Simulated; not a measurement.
# F12Co2Sn2, a composed functional: a self-consistent calculation at fixed positions

Program: an electronic-structure code (development build), plane waves with its own PAW datasets. The cell is a slab in vacuum. It was generated, and needn't be a real material.

## Input

Lengths are in Å, energies in eV and positions fractional. Keys for the starting density, mixing and convergence are left out.

```yaml
crystal:
  lattice:
    - [5.495525, 0.0, 0.0]
    - [0.0388, 5.253695, 0.0]
    - [0.0, 0.0, 15.279084]
  atoms:
    - { symbol: F, position: [0.004452, 0.100402, 0.141055] }
    - { symbol: F, position: [0.523936, 0.587307, 0.388987] }
    - { symbol: F, position: [0.890122, 0.595425, 0.188981] }
    - { symbol: F, position: [0.461412, 0.074136, 0.439387] }
    - { symbol: F, position: [0.184561, 0.731887, 0.039814] }
    - { symbol: F, position: [0.723903, 0.18579, 0.287297] }
    - { symbol: F, position: [0.686009, 0.530063, 0.025336] }
    - { symbol: F, position: [0.249263, 0.9924, 0.274387] }
    - { symbol: F, position: [0.344954, 0.513144, 0.224203] }
    - { symbol: F, position: [0.874529, 0.985309, 0.459555] }
    - { symbol: F, position: [0.525578, 0.932928, 0.122154] }
    - { symbol: F, position: [0.073224, 0.370497, 0.373624] }
    - { symbol: Co, position: [0.361906, 0.304619, 0.079112] }
    - { symbol: Co, position: [0.884442, 0.777314, 0.324228] }
    - { symbol: Sn, position: [0.856177, 0.817773, 0.079307] }
    - { symbol: Sn, position: [0.402298, 0.295328, 0.328192] }
kpoints:
  mp_grid: { grid: [4, 4, 1], shift: [0.5, 0.5, 0.0] }
magnetization:
  spin_polarized: false
scf:
  occupations: { method: gaussian, width: 0.2009 }
  lower_state_search: "off"
hamiltonian:
  pseudopotentials: { kind: paw }
  xc: { exchange: rpbe, correlation: lda }
basis:
  ecutwfc: 420
```

## Result

- Free energy: -32329.4436 eV per cell, -2020.5902 eV per atom (its zero depends on the PAW datasets)
- Energy extrapolated to zero smearing: -32329.2159 eV per cell
- Valence electrons: 146
- k-points at the start of the run: 8
- Spin: not polarised

Electrons near each atom are the smooth valence density's integral over a sphere (radii in Å: F 0.96, Co 1.39, Sn 1.40). The spheres may overlap, only waves up to 11 Å⁻¹ are summed, and the values aren't ionic charges.

| Atom | Electrons |
|---|---|
| F 1 | 6.71 |
| F 2 | 6.72 |
| F 3 | 6.70 |
| F 4 | 6.60 |
| F 5 | 6.71 |
| F 6 | 6.73 |
| F 7 | 6.71 |
| F 8 | 6.72 |
| F 9 | 6.73 |
| F 10 | 6.44 |
| F 11 | 6.69 |
| F 12 | 6.70 |
| Co 13 | 15.65 |
| Co 14 | 15.47 |
| Sn 15 | 12.65 |
| Sn 16 | 12.88 |

Long-wave Fourier components of the smooth valence density, as the integral over the cell of the density times exp(-iG·r), in electrons:

| h k l | d, Å | Re | Im |
|---|---|---|---|
| 0 0 1 | 15.279 | 13.0 | -94.9 |
| 0 0 2 | 7.639 | -1.60 | 0.02 |
| 1 0 0 | 5.495 | -2.74 | 1.35 |
| 0 1 0 | 5.254 | 2.37 | 1.41 |
| 1 0 1 | 5.171 | -0.62 | -5.03 |
| 1 0 -1 | 5.171 | 0.60 | -4.40 |
| 0 0 3 | 5.093 | 26.1 | -38.5 |
| 0 1 1 | 4.968 | -9.79 | 6.44 |
| 0 1 -1 | 4.968 | -7.36 | 8.20 |
| 1 0 2 | 4.461 | -10.2 | 0.46 |
| 1 0 -2 | 4.461 | -1.71 | 3.63 |
| 0 1 2 | 4.329 | 6.27 | 0.74 |
| 0 1 -2 | 4.329 | -1.24 | 5.62 |
| 0 0 4 | 3.820 | -15.1 | -35.3 |

This state isn't known to be the ground state. Spin polarisation was switched off, and a magnetic state may lie much lower.
